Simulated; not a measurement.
# Se6Ru4, ωPBEh: a self-consistent calculation at fixed positions

Program: an electronic-structure code (development build), plane waves with its own PAW datasets. The cell is a known structure type with other elements put in, at an estimated volume. It was generated, and needn't be a real material.

## Input

Lengths are in Å, energies in eV and positions fractional. Keys for the starting density, mixing and convergence are left out.

```yaml
crystal:
  lattice:
    - [3.423423, 5.790803, 0.0]
    - [3.423423, -5.790803, 0.0]
    - [0.0, 0.0, -6.12847]
  atoms:
    - { symbol: Se, position: [0.2475, 0.2475, 0.5] }
    - { symbol: Se, position: [0.7525, 0.7525, 0.0] }
    - { symbol: Se, position: [0.6609, 0.0787, 0.4198] }
    - { symbol: Se, position: [0.3391, 0.9213, 0.9198] }
    - { symbol: Se, position: [0.9213, 0.3391, 0.9198] }
    - { symbol: Se, position: [0.0787, 0.6609, 0.4198] }
    - { symbol: Ru, position: [0.3252, 0.996, 0.5665] }
    - { symbol: Ru, position: [0.6748, 0.004, 0.0665] }
    - { symbol: Ru, position: [0.004, 0.6748, 0.0665] }
    - { symbol: Ru, position: [0.996, 0.3252, 0.5665] }
kpoints:
  mp_grid: { grid: [2, 2, 2], shift: [0, 0, 0] }
magnetization:
  spin_polarized: false
scf:
  occupations: { method: fermi_dirac }
hamiltonian:
  pseudopotentials: { kind: paw }
  xc: wpbeh
basis:
  ecutwfc: 420
```

## Result

The hybrid ran on the mesh above. Its free energy and density were then corrected to a 3×3×3 mesh, by adding the change that a PBE run showed between the two meshes.

- Free energy: -56329.1402 eV per cell, -5632.9140 eV per atom (its zero depends on the PAW datasets)
- Valence electrons: 160
- k-points at the start of the run: 6
- Spin: not polarised

Electrons near each atom are the smooth valence density's integral over a sphere (radii in Å: Se 1.40, Ru 1.40). The spheres may overlap, only waves up to 11 Å⁻¹ are summed, and the values aren't ionic charges.

| Atom | Electrons |
|---|---|
| Se 1 | 16.11 |
| Se 2 | 16.11 |
| Se 3 | 15.69 |
| Se 4 | 15.69 |
| Se 5 | 15.69 |
| Se 6 | 15.69 |
| Ru 7 | 16.09 |
| Ru 8 | 16.09 |
| Ru 9 | 16.09 |
| Ru 10 | 16.09 |

Long-wave Fourier components of the smooth valence density, as its integral over the cell times exp(-iG·r), in electrons:

| h k l | d, Å | Re | Im |
|---|---|---|---|
| 0 1 0 | 5.894 | 25.5 | 0.00 |
| 1 0 0 | 5.894 | 25.5 | 0.00 |
| 1 -1 0 | 5.791 | -47.3 | 0.00 |
| 0 1 1 | 4.248 | 13.3 | 36.7 |
| 0 1 -1 | 4.248 | -13.3 | 36.7 |
| 1 0 1 | 4.248 | 13.3 | 36.7 |
| 1 0 -1 | 4.248 | -13.3 | 36.7 |
| 1 1 0 | 3.423 | -45.1 | 0.00 |
| 1 -2 0 | 3.363 | -44.3 | 0.00 |
| 2 -1 0 | 3.363 | -44.3 | 0.00 |
| 0 0 2 | 3.064 | 71.9 | 7.89 |
| 1 1 1 | 2.989 | 34.9 | -5.29 |
| 1 1 -1 | 2.989 | -34.9 | -5.29 |
| 1 -2 1 | 2.948 | 23.6 | -11.1 |

This state isn't known to be the ground state.
